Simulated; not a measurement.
# Bi2Mg2Ba, a composed functional: a self-consistent calculation at fixed positions

Program: an electronic-structure code (development build), plane waves with its own PAW datasets. The cell is strained, with displaced atoms. It was generated, and needn't be a real material.

## Input

Lengths are in Å, energies in eV and positions fractional. Keys for the starting density, mixing and convergence are left out.

```yaml
crystal:
  lattice:
    - [2.451427, 4.253014, 0.072655]
    - [-2.32039, 4.17736, 0.134207]
    - [-0.104106, 0.202003, 8.085377]
  atoms:
    - { symbol: Bi, position: [0.328285, 0.258227, 0.232613] }
    - { symbol: Bi, position: [0.618828, 0.710524, 0.771266] }
    - { symbol: Mg, position: [0.249598, 0.443672, 0.581537] }
    - { symbol: Mg, position: [0.72424, 0.630398, 0.381459] }
    - { symbol: Ba, position: [0.06715, 0.995952, 0.997626] }
kpoints:
  mp_grid: { grid: [4, 5, 3], shift: [0.5, 0.5, 0.0] }
magnetization:
  spin_polarized: false
scf:
  occupations: { method: fermi_dirac, width: 0.0186 }
  lower_state_search: "off"
hamiltonian:
  pseudopotentials: { kind: paw }
  xc:
    exchange: { pbe: { weight: 1.0, kappa: 1.174, mu: 0.1725 } }
    correlation: pbe
basis:
  ecutwfc: 420
```

## Result

- Free energy: -34385.9394 eV per cell, -6877.1879 eV per atom (its zero depends on the PAW datasets)
- Energy extrapolated to zero smearing: -34385.9394 eV per cell
- Valence electrons: 60
- k-points at the start of the run: 30
- Spin: not polarised

Electrons near each atom are the smooth valence density's integral over a sphere (radii in Å: Bi 1.40, Mg 1.40, Ba 1.40). The spheres may overlap, only waves up to 11 Å⁻¹ are summed, and the values aren't ionic charges.

| Atom | Electrons |
|---|---|
| Bi 1 | 13.06 |
| Bi 2 | 13.00 |
| Mg 3 | 8.79 |
| Mg 4 | 8.87 |
| Ba 5 | 7.49 |

Long-wave Fourier components of the smooth valence density, as the integral over the cell of the density times exp(-iG·r), in electrons:

| h k l | d, Å | Re | Im |
|---|---|---|---|
| 0 0 1 | 8.076 | -3.31 | -1.62 |
| 1 1 0 | 4.210 | -16.8 | -4.83 |
| 1 0 0 | 4.208 | -9.06 | -4.54 |
| 0 1 0 | 4.093 | -10.7 | 2.84 |
| 0 0 2 | 4.038 | -10.1 | 1.78 |
| 1 1 1 | 3.812 | 14.9 | 1.39 |
| 1 0 1 | 3.734 | -2.40 | -2.51 |
| 1 0 -1 | 3.730 | 9.95 | 0.70 |
| 0 1 1 | 3.723 | 0.61 | -3.25 |
| 1 1 -1 | 3.659 | 2.90 | -9.71 |
| 0 1 -1 | 3.583 | 27.5 | 0.23 |
| 1 1 2 | 2.990 | 25.6 | 2.74 |
| 0 1 2 | 2.945 | -9.12 | 0.08 |
| 1 0 2 | 2.915 | -3.72 | -4.57 |

This state isn't known to be the ground state.
